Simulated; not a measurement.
# P2ScS6, PBE: a self-consistent calculation at fixed positions

Program: an electronic-structure code (development build), plane waves with its own PAW datasets. The cell is a crystal's, with a point defect. It was generated, and needn't be a real material.

## Input

Lengths are in Å, energies in eV and positions fractional. Keys for the starting density, mixing and convergence are left out.

```yaml
crystal:
  lattice:
    - [3.631507, -0.006259, -0.003152]
    - [1.82586, -5.745142, -0.057325]
    - [0.007717, -0.08452, -8.718795]
  atoms:
    - { symbol: P, position: [0.807622, 0.455631, 0.772852] }
    - { symbol: P, position: [0.229636, 0.525141, 0.227794] }
    - { symbol: Sc, position: [0.013861, 0.982216, 0.027445] }
    - { symbol: S, position: [0.302995, 0.299099, 0.923976] }
    - { symbol: S, position: [0.638554, 0.713314, 0.428667] }
    - { symbol: S, position: [0.663456, 0.72629, 0.062465] }
    - { symbol: S, position: [0.331629, 0.304389, 0.53809] }
    - { symbol: S, position: [0.091749, 0.827379, 0.763589] }
    - { symbol: S, position: [0.903119, 0.175496, 0.237935] }
kpoints:
  mp_grid: { grid: [5, 3, 2], shift: [0.5, 0.0, 0.5] }
magnetization:
  spin_polarized: false
scf:
  occupations: { method: fermi_dirac }
  lower_state_search: "off"
hamiltonian:
  pseudopotentials: { kind: paw }
  xc: pbe
basis:
  ecutwfc: 420
```

## Result

- Free energy: -9056.8135 eV per cell, -1006.3126 eV per atom (its zero depends on the PAW datasets)
- Energy extrapolated to zero smearing: -9056.6976 eV per cell
- Valence electrons: 57
- k-points at the start of the run: 15
- Spin: not polarised

Electrons near each atom are the smooth valence density's integral over a sphere (radii in Å: P 1.39, Sc 1.40, S 1.32). The spheres may overlap, only waves up to 11 Å⁻¹ are summed, and the values aren't ionic charges.

| Atom | Electrons |
|---|---|
| P 1 | 4.08 |
| P 2 | 3.94 |
| Sc 3 | 10.18 |
| S 4 | 5.37 |
| S 5 | 4.85 |
| S 6 | 5.44 |
| S 7 | 4.84 |
| S 8 | 5.07 |
| S 9 | 5.30 |

Long-wave Fourier components of the smooth valence density, as its integral over the cell times exp(-iG·r), in electrons:

| h k l | d, Å | Re | Im |
|---|---|---|---|
| 0 0 1 | 8.718 | 11.7 | -2.37 |
| 0 1 0 | 5.741 | 1.64 | 0.90 |
| 0 1 1 | 4.838 | 8.39 | -0.20 |
| 0 1 -1 | 4.753 | 8.20 | 2.98 |
| 0 0 2 | 4.359 | 5.32 | -0.98 |
| 0 1 2 | 3.505 | 5.90 | -2.09 |
| 1 1 0 | 3.466 | 3.61 | -0.10 |
| 1 0 0 | 3.459 | 7.15 | -1.27 |
| 0 1 -2 | 3.440 | 4.87 | 3.74 |
| 1 1 1 | 3.229 | 4.02 | -1.38 |
| 1 0 -1 | 3.220 | 4.49 | -0.17 |
| 1 1 -1 | 3.212 | 8.27 | 1.28 |
| 1 0 1 | 3.211 | 11.2 | -0.43 |
| 0 0 3 | 2.906 | 1.89 | -3.64 |

This state isn't known to be the ground state.
